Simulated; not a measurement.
# Ho2O, PBE: a self-consistent calculation at fixed positions

Program: an electronic-structure code (development build), plane waves with its own PAW datasets. The cell is a known structure type with other elements put in, then strained and with its atoms displaced. It was generated, and needn't be a real material.

## Input

Lengths are in Å, energies in eV and positions fractional. Keys for the starting density, mixing and convergence are left out.

```yaml
crystal:
  lattice:
    - [0.003052, 3.413358, 3.404174]
    - [3.387066, -0.023823, 3.431048]
    - [3.341522, 3.394689, 0.021721]
  atoms:
    - { symbol: Ho, position: [0.227457, 0.237974, 0.250122] }
    - { symbol: Ho, position: [0.723083, 0.715747, 0.766044] }
    - { symbol: O, position: [0.998376, 0.991727, 0.009053] }
kpoints:
  mp_grid: { grid: [5, 5, 5], shift: [0.5, 0.5, 0.5] }
magnetization:
  spin_polarized: false
scf:
  occupations: { method: fermi_dirac }
  lower_state_search: "off"
hamiltonian:
  pseudopotentials: { kind: paw }
  xc: pbe
basis:
  ecutwfc: 420
```

## Result

- Free energy: -23201.7917 eV per cell, -7733.9306 eV per atom (its zero depends on the PAW datasets)
- Energy extrapolated to zero smearing: -23201.1140 eV per cell
- Valence electrons: 48
- k-points at the start of the run: 63
- Spin: not polarised

Electrons near each atom are the smooth valence density's integral over a sphere (radii in Å: Ho 1.40, O 0.95). The spheres may overlap, only waves up to 11 Å⁻¹ are summed, and the values aren't ionic charges.

| Atom | Electrons |
|---|---|
| Ho 1 | 18.91 |
| Ho 2 | 18.91 |
| O 3 | 5.43 |

Long-wave Fourier components of the smooth valence density, as its integral over the cell times exp(-iG·r), in electrons:

| h k l | d, Å | Re | Im |
|---|---|---|---|
| 0 1 0 | 3.957 | 2.85 | -0.06 |
| 1 1 1 | 3.920 | 6.07 | 0.29 |
| 1 0 0 | 3.916 | 4.60 | -0.02 |
| 0 0 1 | 3.887 | 6.60 | -0.37 |
| 1 0 1 | 3.416 | -24.3 | -3.31 |
| 1 1 0 | 3.406 | -23.0 | -8.38 |
| 0 1 1 | 3.362 | -24.1 | -2.78 |
| 0 1 -1 | 2.414 | 26.3 | 4.89 |
| 1 -1 0 | 2.411 | 26.9 | 0.07 |
| 2 1 1 | 2.410 | 25.0 | 9.16 |
| 1 2 1 | 2.410 | 25.0 | 9.06 |
| 1 1 2 | 2.381 | 26.1 | 4.33 |
| 1 0 -1 | 2.376 | 26.0 | 4.91 |
| 1 -1 1 | 2.067 | 5.14 | -0.39 |

This state isn't known to be the ground state.
